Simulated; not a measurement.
# Ce4Cd2As4, PBE: a self-consistent calculation at fixed positions

Program: an electronic-structure code (development build), plane waves with its own PAW datasets. The cell is a known structure type with other elements put in, then strained and with its atoms displaced. It was generated, and needn't be a real material.

## Input

Lengths are in Å, energies in eV and positions fractional. Keys for the starting density, mixing and convergence are left out.

```yaml
crystal:
  lattice:
    - [4.303483, 0.031306, -0.003207]
    - [2.092373, -8.028361, -0.166252]
    - [0.005414, -0.146569, -7.457634]
  atoms:
    - { symbol: Ce, position: [0.297225, 0.41156, 0.385031] }
    - { symbol: Ce, position: [0.667983, 0.607281, 0.888337] }
    - { symbol: Ce, position: [0.482795, 0.073603, 0.736652] }
    - { symbol: Ce, position: [0.552769, 0.941533, 0.224706] }
    - { symbol: Cd, position: [0.079113, 0.80889, 0.577083] }
    - { symbol: Cd, position: [0.874168, 0.190468, 0.065545] }
    - { symbol: As, position: [0.040652, 0.867609, 0.942933] }
    - { symbol: As, position: [0.921417, 0.134727, 0.444866] }
    - { symbol: As, position: [0.317624, 0.345671, 0.965402] }
    - { symbol: As, position: [0.692652, 0.649076, 0.476561] }
kpoints:
  mp_grid: { grid: [4, 3, 3], shift: [0.0, 0.0, 0.5] }
magnetization:
  spin_polarized: false
scf:
  occupations: { method: fermi_dirac }
  lower_state_search: "off"
hamiltonian:
  pseudopotentials: { kind: paw }
  xc: pbe
basis:
  ecutwfc: 420
```

## Result

- Free energy: -62242.9765 eV per cell, -6224.2977 eV per atom (its zero depends on the PAW datasets)
- Energy extrapolated to zero smearing: -62242.3889 eV per cell
- Valence electrons: 148
- k-points at the start of the run: 19
- Spin: not polarised

Electrons near each atom are the smooth valence density's integral over a sphere (radii in Å: Ce 1.40, Cd 1.40, As 1.40). The spheres may overlap, only waves up to 11 Å⁻¹ are summed, and the values aren't ionic charges.

| Atom | Electrons |
|---|---|
| Ce 1 | 9.32 |
| Ce 2 | 9.33 |
| Ce 3 | 9.41 |
| Ce 4 | 9.40 |
| Cd 5 | 18.91 |
| Cd 6 | 18.96 |
| As 7 | 14.19 |
| As 8 | 14.14 |
| As 9 | 14.24 |
| As 10 | 14.23 |

Long-wave Fourier components of the smooth valence density, as its integral over the cell times exp(-iG·r), in electrons:

| h k l | d, Å | Re | Im |
|---|---|---|---|
| 0 1 0 | 8.039 | 18.2 | -0.28 |
| 0 0 1 | 7.453 | 1.24 | 2.28 |
| 0 1 1 | 5.578 | -14.8 | -23.3 |
| 0 1 -1 | 5.359 | 18.2 | -23.8 |
| 1 0 0 | 4.172 | 19.2 | 7.70 |
| 1 1 0 | 4.142 | 19.0 | 8.70 |
| 0 2 0 | 4.019 | -19.9 | -1.76 |
| 0 0 2 | 3.727 | 47.5 | 8.71 |
| 1 0 -1 | 3.654 | -12.8 | -4.27 |
| 1 1 1 | 3.639 | -6.75 | 5.04 |
| 1 0 1 | 3.627 | 6.53 | -2.62 |
| 1 1 -1 | 3.602 | 10.2 | 5.32 |
| 0 2 1 | 3.599 | -5.43 | 13.5 |
| 0 2 -1 | 3.480 | 3.45 | 18.8 |

This state isn't known to be the ground state.
